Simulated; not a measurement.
# N3C3H7, r2SCAN: a self-consistent calculation at fixed positions

Program: an electronic-structure code (development build), plane waves with its own PAW datasets. The system is an isolated atom, molecule or cluster in a periodic box.

## Input

Lengths are in Å, energies in eV and positions fractional. Keys for the starting density, mixing and convergence are left out.

```yaml
crystal:
  lattice:
    - [12.04086, 0.0, 0.0]
    - [0.0, 11.280549, 0.0]
    - [0.0, 0.0, 11.153776]
  atoms:
    - { symbol: "N", position: [0.386105146, 0.664522161, 0.38473635] }
    - { symbol: C, position: [0.376593614, 0.612206342, 0.499577544] }
    - { symbol: "N", position: [0.394063722, 0.475753388, 0.500681161] }
    - { symbol: C, position: [0.500790671, 0.452581073, 0.464358362] }
    - { symbol: C, position: [0.591015586, 0.419609422, 0.440788587] }
    - { symbol: "N", position: [0.356968129, 0.434851216, 0.612070197] }
    - { symbol: H, position: [0.465297515, 0.633527543, 0.350745355] }
    - { symbol: H, position: [0.323667653, 0.624911945, 0.339290884] }
    - { symbol: H, position: [0.314294347, 0.630084455, 0.553798803] }
    - { symbol: H, position: [0.450519785, 0.63650621, 0.571827764] }
    - { symbol: H, position: [0.685705653, 0.407261256, 0.426818624] }
    - { symbol: H, position: [0.425350048, 0.451631647, 0.660709116] }
    - { symbol: H, position: [0.384635152, 0.335477839, 0.602725244] }
kpoints:
  mp_grid: { grid: [1, 1, 1], shift: [0.0, 0.0, 0.0] }
magnetization:
  spin_polarized: false
scf:
  occupations: { method: fixed }
  lower_state_search: "off"
hamiltonian:
  pseudopotentials: { kind: paw }
  xc: r2scan
basis:
  ecutwfc: 500
```

## Result

- Free energy: -2016.6536 eV per cell, -155.1272 eV per atom (its zero depends on the PAW datasets)
- Valence electrons: 34
- k-points at the start of the run: 1
- Spin: not polarised

Electrons near each atom are the smooth valence density's integral over a sphere (radii in Å: N 1.02, C 1.06, H 0.66). The spheres may overlap, only waves up to 11 Å⁻¹ are summed, and the values aren't ionic charges.

| Atom | Electrons |
|---|---|
| N 1 | 5.48 |
| C 2 | 4.74 |
| N 3 | 5.62 |
| C 4 | 4.88 |
| C 5 | 4.52 |
| N 6 | 5.41 |
| H 7 | 0.85 |
| H 8 | 0.98 |
| H 9 | 1.03 |
| H 10 | 0.76 |
| H 11 | 0.74 |
| H 12 | 1.02 |
| H 13 | 0.74 |

Long-wave Fourier components of the smooth valence density, as its integral over the cell times exp(-iG·r), in electrons:

| h k l | d, Å | Re | Im |
|---|---|---|---|
| 1 0 0 | 12.041 | -25.1 | -13.1 |
| 0 1 0 | 11.280 | -26.5 | 2.19 |
| 0 0 1 | 11.154 | -28.4 | -2.25 |
| 1 1 0 | 8.232 | 24.4 | 8.23 |
| 1 -1 0 | 8.232 | 14.8 | 10.9 |
| 1 0 1 | 8.183 | 22.8 | 12.6 |
| 1 0 -1 | 8.183 | 19.4 | 8.20 |
| 0 1 1 | 7.931 | 26.4 | -0.84 |
| 0 1 -1 | 7.931 | 18.3 | -1.93 |
| 1 1 1 | 6.623 | -25.8 | -11.8 |
| 1 1 -1 | 6.623 | -15.7 | -2.15 |
| 1 -1 1 | 6.623 | -12.3 | -5.42 |
| 1 -1 -1 | 6.623 | -13.2 | -11.5 |
| 2 0 0 | 6.020 | 6.01 | 16.5 |

This state isn't known to be the ground state.
